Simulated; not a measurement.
# Bi4Pr2Au2, PBE: a self-consistent calculation at fixed positions

Program: an electronic-structure code (development build), plane waves with its own PAW datasets. The cell matches entry 1561801 of the Crystallography Open Database, at 0.979 times its volume per atom.

## Input

Lengths are in Å, energies in eV and positions fractional. Keys for the starting density, mixing and convergence are left out.

```yaml
crystal:
  lattice:
    - [4.5879046, 0.0, 0.0]
    - [0.0, 4.5879046, 0.0]
    - [0.0, 0.0, 9.79261358]
  atoms:
    - { symbol: Bi, position: [0.25, 0.25, 0.81824] }
    - { symbol: Bi, position: [0.75, 0.75, 0.18176] }
    - { symbol: Pr, position: [0.75, 0.75, 0.7625], spin: 2.0 }
    - { symbol: Pr, position: [0.25, 0.25, 0.2375], spin: -2.0 }
    - { symbol: Bi, position: [0.75, 0.25, 0.5] }
    - { symbol: Bi, position: [0.25, 0.75, 0.5] }
    - { symbol: Au, position: [0.75, 0.25, 0.0] }
    - { symbol: Au, position: [0.25, 0.75, 0.0] }
kpoints:
  mp_grid: { grid: [4, 4, 2], shift: [0.0, 0.0, 0.0] }
magnetization:
  spin_polarized: true
scf:
  occupations: { method: fermi_dirac }
hamiltonian:
  pseudopotentials: { kind: paw }
  xc: pbe
basis:
  ecutwfc: 420
```

## Result

- Free energy: -89758.5947 eV per cell, -11219.8243 eV per atom (its zero depends on the PAW datasets)
- Energy extrapolated to zero smearing: -89758.4183 eV per cell
- Valence electrons: 124
- k-points at the start of the run: 20 (the crystal's symmetry wasn't imposed)
- Spin: collinear
- Total spin moment of the cell: about 0.0 μB

Electrons near each atom are the smooth valence density's integral over a sphere (radii in Å: Bi 1.40, Pr 1.40, Au 1.40). The spheres may overlap, only waves up to 11 Å⁻¹ are summed, and the values aren't ionic charges. The spin moments are the program's own, from other spheres that don't overlap.

| Atom | Electrons | Spin moment, μB |
|---|---|---|
| Bi 1 | 12.97 | -0.01 |
| Bi 2 | 12.97 | 0.01 |
| Pr 3 | 10.47 | 2.17 |
| Pr 4 | 10.47 | -2.17 |
| Bi 5 | 12.89 | 0.01 |
| Bi 6 | 12.89 | -0.01 |
| Au 7 | 17.92 | 0.00 |
| Au 8 | 17.92 | 0.00 |

Long-wave Fourier components of the smooth valence density, as its integral over the cell times exp(-iG·r), in electrons:

| h k l | d, Å | Re | Im |
|---|---|---|---|
| 0 0 1 | 9.793 | 21.7 | 0.00 |
| 0 0 2 | 4.896 | 21.3 | 0.00 |
| 0 1 1 | 4.154 | 2.92 | 0.00 |
| 0 1 -1 | 4.154 | -2.92 | 0.00 |
| 1 0 1 | 4.154 | 2.93 | 0.00 |
| 1 0 -1 | 4.154 | -2.93 | 0.00 |
| 0 1 2 | 3.348 | 11.3 | 0.00 |
| 0 1 -2 | 3.348 | -11.3 | 0.00 |
| 1 0 2 | 3.348 | 11.3 | 0.00 |
| 1 0 -2 | 3.348 | -11.3 | 0.00 |
| 0 0 3 | 3.264 | -11.5 | 0.00 |
| 1 1 0 | 3.244 | 12.7 | 0.00 |
| 1 -1 0 | 3.244 | -12.7 | 0.00 |
| 1 1 1 | 3.079 | 0.10 | 0.00 |

This state isn't known to be the ground state. An open f shell has many self-consistent states, and a run often ends in a higher one.
